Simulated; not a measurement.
# BiBa2Sb2, r2SCAN: a self-consistent calculation at fixed positions

Program: an electronic-structure code (development build), plane waves with its own PAW datasets. The cell is strained, with displaced atoms. It was generated, and needn't be a real material.

## Input

Lengths are in Å, energies in eV and positions fractional. Keys for the starting density, mixing and convergence are left out.

```yaml
crystal:
  lattice:
    - [-2.352563, 3.767331, 4.854727]
    - [4.705094, 0.000252, -0.000212]
    - [2.352967, 3.763434, -4.851505]
  atoms:
    - { symbol: Bi, position: [0.983682, 0.018778, 0.983848] }
    - { symbol: Ba, position: [0.734197, 0.227514, 0.285864] }
    - { symbol: Ba, position: [0.274576, 0.735429, 0.716429] }
    - { symbol: Sb, position: [0.693449, 0.501864, 0.695495] }
    - { symbol: Sb, position: [0.281527, 0.530421, 0.284329] }
kpoints:
  mp_grid: { grid: [3, 4, 3], shift: [0.5, 0.5, 0.0] }
magnetization:
  spin_polarized: false
scf:
  occupations: { method: fermi_dirac }
  lower_state_search: "off"
hamiltonian:
  pseudopotentials: { kind: paw }
  xc: r2scan
basis:
  ecutwfc: 500
```

## Result

- Free energy: -37342.8527 eV per cell, -7468.5705 eV per atom (its zero depends on the PAW datasets)
- Energy extrapolated to zero smearing: -37342.8101 eV per cell
- Valence electrons: 65
- k-points at the start of the run: 18
- Spin: not polarised

Electrons near each atom are the smooth valence density's integral over a sphere (radii in Å: Bi 1.40, Ba 1.40, Sb 1.40). The spheres may overlap, only waves up to 11 Å⁻¹ are summed, and the values aren't ionic charges.

| Atom | Electrons |
|---|---|
| Bi 1 | 12.87 |
| Ba 2 | 7.39 |
| Ba 3 | 7.40 |
| Sb 4 | 13.18 |
| Sb 5 | 13.17 |

Long-wave Fourier components of the smooth valence density, as its integral over the cell times exp(-iG·r), in electrons:

| h k l | d, Å | Re | Im |
|---|---|---|---|
| 1 0 0 | 5.952 | 3.57 | 0.76 |
| 0 0 1 | 5.947 | 2.20 | 0.83 |
| 1 0 -1 | 4.853 | 23.6 | 0.62 |
| 1 -1 -1 | 4.234 | -8.33 | -1.84 |
| 0 1 0 | 4.234 | -11.5 | 1.07 |
| 0 1 1 | 3.990 | 8.11 | -1.59 |
| 1 -1 0 | 3.990 | 3.86 | 4.47 |
| 1 0 1 | 3.765 | 1.37 | -0.90 |
| 2 -1 -1 | 3.083 | 17.5 | 1.39 |
| 1 1 0 | 3.083 | 21.6 | 0.33 |
| 1 -1 -2 | 3.082 | 20.8 | -0.26 |
| 0 1 -1 | 3.081 | 18.2 | -1.48 |
| 2 0 0 | 2.976 | -13.8 | -0.42 |
| 0 0 2 | 2.974 | -13.4 | -0.24 |

This state isn't known to be the ground state.
